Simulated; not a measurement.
# Pd3Tl3Y3, r2SCAN: a self-consistent calculation at fixed positions

Program: an electronic-structure code (development build), plane waves with its own PAW datasets. The cell matches entry 1523613 of the Crystallography Open Database, at 1.001 times its volume per atom.

## Input

Lengths are in Å, energies in eV and positions fractional. Keys for the starting density, mixing and convergence are left out.

```yaml
crystal:
  lattice:
    - [3.874892, 6.711505, 0.0]
    - [-3.874892, 6.711505, 0.0]
    - [0.0, 0.0, 3.751863]
  atoms:
    - { symbol: Pd, position: [0.0, 0.0, 0.5] }
    - { symbol: Tl, position: [0.245, 0.755, 0.0] }
    - { symbol: Tl, position: [0.755, 0.0, 0.0] }
    - { symbol: Tl, position: [0.0, 0.245, 0.0] }
    - { symbol: Pd, position: [0.3333, 0.3334, 0.0] }
    - { symbol: Pd, position: [0.6667, 0.6666, 0.0] }
    - { symbol: "Y", position: [0.585, 0.415, 0.5] }
    - { symbol: "Y", position: [0.415, 0.0, 0.5] }
    - { symbol: "Y", position: [0.0, 0.585, 0.5] }
kpoints:
  mp_grid: { grid: [3, 3, 5], shift: [0.0, 0.0, 0.5] }
magnetization:
  spin_polarized: false
scf:
  occupations: { method: fermi_dirac }
  lower_state_search: "off"
hamiltonian:
  pseudopotentials: { kind: paw }
  xc: r2scan
basis:
  ecutwfc: 500
```

## Result

- Free energy: -66918.5635 eV per cell, -7435.3959 eV per atom (its zero depends on the PAW datasets)
- Energy extrapolated to zero smearing: -66918.4828 eV per cell
- Valence electrons: 126
- k-points at the start of the run: 12
- Spin: not polarised

Electrons near each atom are the smooth valence density's integral over a sphere (radii in Å: Pd 1.40, Tl 1.40, Y 1.40). The spheres may overlap, only waves up to 11 Å⁻¹ are summed, and the values aren't ionic charges.

| Atom | Electrons |
|---|---|
| Pd 1 | 17.59 |
| Tl 2 | 11.51 |
| Tl 3 | 11.51 |
| Tl 4 | 11.51 |
| Pd 5 | 17.38 |
| Pd 6 | 17.38 |
| Y 7 | 8.81 |
| Y 8 | 8.81 |
| Y 9 | 8.81 |

Long-wave Fourier components of the smooth valence density, as its integral over the cell times exp(-iG·r), in electrons:

| h k l | d, Å | Re | Im |
|---|---|---|---|
| 0 1 0 | 6.712 | 5.35 | 0.00 |
| 1 1 0 | 6.712 | 5.37 | 0.00 |
| 1 0 0 | 6.712 | 5.37 | 0.00 |
| 1 2 0 | 3.875 | 24.9 | 4.25 |
| 1 -1 0 | 3.875 | 24.9 | 4.25 |
| 2 1 0 | 3.875 | 24.9 | -4.25 |
| 0 0 1 | 3.752 | 19.7 | 0.00 |
| 0 2 0 | 3.356 | 3.76 | 0.00 |
| 2 2 0 | 3.356 | 3.73 | 0.00 |
| 2 0 0 | 3.356 | 3.73 | 0.00 |
| 0 1 1 | 3.275 | -12.9 | 0.00 |
| 0 1 -1 | 3.275 | -12.9 | 0.00 |
| 1 1 1 | 3.275 | -12.8 | 0.00 |
| 1 1 -1 | 3.275 | -12.8 | 0.00 |

This state isn't known to be the ground state.
